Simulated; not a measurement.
# NaBa2ReO6, PBE: a self-consistent calculation at fixed positions

Program: an electronic-structure code (development build), plane waves with its own PAW datasets. The cell matches entry 1530581 of the Crystallography Open Database, at 1.004 times its volume per atom.

## Input

Lengths are in Å, energies in eV and positions fractional. Keys for the starting density, mixing and convergence are left out.

```yaml
crystal:
  lattice:
    - [0.0, 4.143996, 4.143996]
    - [4.143996, 0.0, 4.143996]
    - [4.143996, 4.143996, 0.0]
  atoms:
    - { symbol: Na, position: [0.5, 0.5, 0.5] }
    - { symbol: Ba, position: [0.25, 0.25, 0.25] }
    - { symbol: Ba, position: [0.75, 0.75, 0.75] }
    - { symbol: Re, position: [0.0, 0.0, 0.0] }
    - { symbol: O, position: [0.776, 0.224, 0.224] }
    - { symbol: O, position: [0.224, 0.776, 0.224] }
    - { symbol: O, position: [0.224, 0.776, 0.776] }
    - { symbol: O, position: [0.776, 0.224, 0.776] }
    - { symbol: O, position: [0.224, 0.224, 0.776] }
    - { symbol: O, position: [0.776, 0.776, 0.224] }
kpoints:
  mp_grid: { grid: [4, 4, 4], shift: [0.0, 0.0, 0.0] }
magnetization:
  spin_polarized: false
scf:
  occupations: { method: fermi_dirac }
  lower_state_search: "off"
hamiltonian:
  pseudopotentials: { kind: paw }
  xc: pbe
basis:
  ecutwfc: 420
```

## Result

- Free energy: -27666.4320 eV per cell, -2766.6432 eV per atom (its zero depends on the PAW datasets)
- Energy extrapolated to zero smearing: -27666.4320 eV per cell
- Valence electrons: 80
- k-points at the start of the run: 8
- Spin: not polarised

Electrons near each atom are the smooth valence density's integral over a sphere (radii in Å: Na 1.40, Ba 1.40, Re 1.40, O 0.95). The spheres may overlap, only waves up to 11 Å⁻¹ are summed, and the values aren't ionic charges.

| Atom | Electrons |
|---|---|
| Na 1 | 8.62 |
| Ba 2 | 7.35 |
| Ba 3 | 7.35 |
| Re 4 | 15.36 |
| O 5 | 5.75 |
| O 6 | 5.75 |
| O 7 | 5.75 |
| O 8 | 5.75 |
| O 9 | 5.75 |
| O 10 | 5.75 |

Long-wave Fourier components of the smooth valence density, as its integral over the cell times exp(-iG·r), in electrons:

| h k l | d, Å | Re | Im |
|---|---|---|---|
| 0 0 1 | 4.785 | 8.75 | 0.00 |
| 0 1 0 | 4.785 | 8.75 | 0.00 |
| 1 0 0 | 4.785 | 8.75 | 0.00 |
| 1 1 1 | 4.785 | 8.75 | 0.00 |
| 0 1 1 | 4.144 | 18.1 | 0.00 |
| 1 0 1 | 4.144 | 18.1 | 0.00 |
| 1 1 0 | 4.144 | 18.1 | 0.00 |
| 0 1 -1 | 2.930 | 12.9 | 0.00 |
| 1 0 -1 | 2.930 | 12.9 | 0.00 |
| 1 1 2 | 2.930 | 12.9 | 0.00 |
| 1 2 1 | 2.930 | 12.9 | 0.00 |
| 1 -1 0 | 2.930 | 12.9 | 0.00 |
| 2 1 1 | 2.930 | 12.9 | 0.00 |
| 0 1 2 | 2.499 | -0.89 | 0.00 |

This state isn't known to be the ground state.
